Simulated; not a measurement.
# Cu2F2, B3LYP5: a self-consistent calculation at fixed positions

Program: an electronic-structure code (development build), plane waves with its own PAW datasets. The cell is strained, with displaced atoms. It was generated, and needn't be a real material.

## Input

Lengths are in Å, energies in eV and positions fractional. Keys for the starting density, mixing and convergence are left out.

```yaml
crystal:
  lattice:
    - [-4.157052, 2.173792, 2.04201]
    - [2.051813, -0.018741, 2.007325]
    - [2.037417, 2.095916, -0.004344]
  atoms:
    - { symbol: Cu, position: [0.983178, 0.98159, 0.03519] }
    - { symbol: Cu, position: [0.515007, 0.481859, 0.497849] }
    - { symbol: F, position: [0.134751, 0.396583, 0.383967] }
    - { symbol: F, position: [0.580323, 0.83989, 0.873212] }
kpoints:
  mp_grid: { grid: [2, 5, 5], shift: [0, 0, 0] }
magnetization:
  spin_polarized: false
scf:
  occupations: { method: fermi_dirac }
hamiltonian:
  pseudopotentials: { kind: paw }
  xc: b3lyp5
basis:
  ecutwfc: 420
```

## Result

The hybrid ran on the mesh above. Its free energy and density were then corrected to a 4×7×7 mesh, by adding the change that a BLYP run showed between the two meshes.

- Free energy: -14871.8820 eV per cell, -3717.9705 eV per atom (its zero depends on the PAW datasets)
- Valence electrons: 52
- k-points at the start of the run: 26
- Spin: not polarised

Electrons near each atom are the smooth valence density's integral over a sphere (radii in Å: Cu 1.40, F 0.96). The spheres may overlap, only waves up to 11 Å⁻¹ are summed, and the values aren't ionic charges.

| Atom | Electrons |
|---|---|
| Cu 1 | 19.82 |
| Cu 2 | 21.18 |
| F 3 | 6.97 |
| F 4 | 7.14 |

Long-wave Fourier components of the smooth valence density, as its integral over the cell times exp(-iG·r), in electrons:

| h k l | d, Å | Re | Im |
|---|---|---|---|
| 1 0 0 | 4.828 | -1.34 | 1.72 |
| 0 0 1 | 2.520 | -0.61 | -2.90 |
| 1 -1 -1 | 2.466 | 0.34 | 5.50 |
| 0 1 0 | 2.443 | -1.28 | 1.20 |
| 2 0 0 | 2.414 | 27.7 | -8.43 |
| 1 -1 0 | 2.390 | 25.3 | 6.54 |
| 1 0 -1 | 2.370 | 24.1 | 11.9 |
| 0 1 1 | 2.363 | 25.6 | 9.40 |
| 1 0 1 | 2.120 | 15.7 | -3.11 |
| 2 -1 -1 | 2.061 | 14.4 | -1.64 |
| 1 1 0 | 2.017 | 15.4 | 1.62 |
| 2 -1 0 | 1.931 | 1.56 | 3.71 |
| 1 1 1 | 1.891 | 2.31 | -2.09 |
| 2 0 -1 | 1.875 | 1.17 | 5.65 |

This state isn't known to be the ground state.
